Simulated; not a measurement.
# Ni15Mn5, PBE: a self-consistent calculation at fixed positions

Program: an electronic-structure code (development build), plane waves with its own PAW datasets. The cell is a slab in vacuum. It was generated, and needn't be a real material.

## Input

Lengths are in Å, energies in eV and positions fractional. Keys for the starting density, mixing and convergence are left out.

```yaml
crystal:
  lattice:
    - [3.517769, 0.0, 0.0]
    - [-0.001985, -3.614803, 0.0]
    - [0.0, 0.0, 26.418763]
  atoms:
    - { symbol: Ni, position: [0.984618, 0.536543, 0.098648] }
    - { symbol: Ni, position: [0.021472, 0.509419, 0.237157] }
    - { symbol: Ni, position: [0.023278, 0.496975, 0.370622] }
    - { symbol: Ni, position: [0.999957, 0.461917, 0.50722] }
    - { symbol: Ni, position: [0.99813, 0.478442, 0.643802] }
    - { symbol: Ni, position: [0.487649, 0.488212, 0.031018] }
    - { symbol: Ni, position: [0.513198, 0.502476, 0.165438] }
    - { symbol: Ni, position: [0.483904, 0.459828, 0.3054] }
    - { symbol: Ni, position: [0.475338, 0.459698, 0.438841] }
    - { symbol: Ni, position: [0.489919, 0.489429, 0.577626] }
    - { symbol: Ni, position: [0.574009, 0.957749, 0.099774] }
    - { symbol: Ni, position: [0.500136, 0.006104, 0.237227] }
    - { symbol: Ni, position: [0.49794, 0.962365, 0.365964] }
    - { symbol: Ni, position: [0.471598, 0.943168, 0.506682] }
    - { symbol: Ni, position: [0.534471, 0.020756, 0.640494] }
    - { symbol: Mn, position: [0.98867, 0.008182, 0.0328] }
    - { symbol: Mn, position: [0.034839, 0.997161, 0.163043] }
    - { symbol: Mn, position: [0.021917, 0.977108, 0.306819] }
    - { symbol: Mn, position: [0.0035, 0.979931, 0.439612] }
    - { symbol: Mn, position: [0.002182, 0.954266, 0.569755] }
kpoints:
  mp_grid: { grid: [5, 5, 1], shift: [0.0, 0.0, 0.0] }
magnetization:
  spin_polarized: false
scf:
  occupations: { method: fermi_dirac }
  lower_state_search: "off"
hamiltonian:
  pseudopotentials: { kind: paw }
  xc: pbe
basis:
  ecutwfc: 420
```

## Result

- Free energy: -107081.9138 eV per cell, -5354.0957 eV per atom (its zero depends on the PAW datasets)
- Energy extrapolated to zero smearing: -107081.0585 eV per cell
- Valence electrons: 345
- k-points at the start of the run: 13
- Spin: not polarised

Electrons near each atom are the smooth valence density's integral over a sphere (radii in Å: Ni 1.38, Mn 1.40). The spheres may overlap, only waves up to 11 Å⁻¹ are summed, and the values aren't ionic charges.

| Atom | Electrons |
|---|---|
| Ni 1 | 18.15 |
| Ni 2 | 17.80 |
| Ni 3 | 17.98 |
| Ni 4 | 17.94 |
| Ni 5 | 17.50 |
| Ni 6 | 17.57 |
| Ni 7 | 17.88 |
| Ni 8 | 18.01 |
| Ni 9 | 17.88 |
| Ni 10 | 17.92 |
| Ni 11 | 18.20 |
| Ni 12 | 17.81 |
| Ni 13 | 18.01 |
| Ni 14 | 17.98 |
| Ni 15 | 17.57 |
| Mn 16 | 14.46 |
| Mn 17 | 14.75 |
| Mn 18 | 14.90 |
| Mn 19 | 14.73 |
| Mn 20 | 14.79 |

Long-wave Fourier components of the smooth valence density, as its integral over the cell times exp(-iG·r), in electrons:

| h k l | d, Å | Re | Im |
|---|---|---|---|
| 0 0 1 | 26.419 | -72.6 | -117 |
| 0 0 2 | 13.209 | 33.5 | -65.2 |
| 0 0 3 | 8.806 | 9.00 | -2.09 |
| 0 0 4 | 6.605 | -23.5 | -32.3 |
| 0 0 5 | 5.284 | 3.69 | -27.2 |
| 0 0 6 | 4.403 | 11.0 | 1.77 |
| 0 0 7 | 3.774 | -24.1 | -8.57 |
| 0 1 0 | 3.615 | -16.8 | 5.24 |
| 0 1 1 | 3.581 | 8.69 | 8.53 |
| 0 1 -1 | 3.581 | -3.74 | -0.92 |
| 1 0 0 | 3.518 | -14.4 | -3.82 |
| 1 0 1 | 3.487 | -3.43 | 17.7 |
| 1 0 -1 | 3.487 | 8.23 | 5.63 |
| 0 1 2 | 3.487 | 1.24 | 6.95 |

This state isn't known to be the ground state.
